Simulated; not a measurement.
# Ge2Al2Nd, r2SCAN: a self-consistent calculation at fixed positions

Program: an electronic-structure code (development build), plane waves with its own PAW datasets. The cell is strained, with displaced atoms. It was generated, and needn't be a real material.

## Input

Lengths are in Å, energies in eV and positions fractional. Keys for the starting density, mixing and convergence are left out.

```yaml
crystal:
  lattice:
    - [2.175933, 3.735231, 0.013867]
    - [-2.182801, 3.739196, 0.009394]
    - [0.00716, 0.021493, 6.951515]
  atoms:
    - { symbol: Ge, position: [0.403076, 0.330917, 0.260064] }
    - { symbol: Ge, position: [0.731946, 0.68136, 0.749101] }
    - { symbol: Al, position: [0.309829, 0.279282, 0.592217] }
    - { symbol: Al, position: [0.610878, 0.680997, 0.367477] }
    - { symbol: Nd, position: [0.026314, 0.030927, 0.99634] }
kpoints:
  mp_grid: { grid: [5, 5, 3], shift: [0.0, 0.5, 0.5] }
magnetization:
  spin_polarized: false
scf:
  occupations: { method: fermi_dirac }
  lower_state_search: standard
hamiltonian:
  pseudopotentials: { kind: paw }
  xc: r2scan
basis:
  ecutwfc: 500
```

## Result

- Free energy: -17030.3902 eV per cell, -3406.0780 eV per atom (its zero depends on the PAW datasets)
- Energy extrapolated to zero smearing: -17030.2065 eV per cell
- Valence electrons: 48
- k-points at the start of the run: 38
- Spin: not polarised

Electrons near each atom are the smooth valence density's integral over a sphere (radii in Å: Ge 1.40, Al 1.40, Nd 1.40). The spheres may overlap, only waves up to 11 Å⁻¹ are summed, and the values aren't ionic charges.

| Atom | Electrons |
|---|---|
| Ge 1 | 13.35 |
| Ge 2 | 13.15 |
| Al 3 | 2.12 |
| Al 4 | 2.16 |
| Nd 5 | 11.50 |

Long-wave Fourier components of the smooth valence density, as its integral over the cell times exp(-iG·r), in electrons:

| h k l | d, Å | Re | Im |
|---|---|---|---|
| 0 0 1 | 6.951 | 7.59 | -0.12 |
| 0 1 0 | 3.768 | -2.37 | -1.31 |
| 1 0 0 | 3.762 | -3.15 | 2.99 |
| 1 1 0 | 3.737 | -3.72 | 1.91 |
| 0 0 2 | 3.476 | -13.1 | 1.65 |
| 1 0 1 | 3.316 | -7.08 | 7.06 |
| 0 1 1 | 3.315 | -9.68 | 0.27 |
| 0 1 -1 | 3.311 | 25.3 | -1.78 |
| 1 0 -1 | 3.302 | 23.7 | -8.32 |
| 1 1 1 | 3.300 | 22.4 | -10.9 |
| 1 1 -1 | 3.283 | -7.40 | 4.69 |
| 1 0 2 | 2.559 | 13.8 | -5.46 |
| 0 1 2 | 2.557 | 13.9 | -1.77 |
| 0 1 -2 | 2.553 | 12.1 | -1.08 |

This state isn't known to be the ground state.
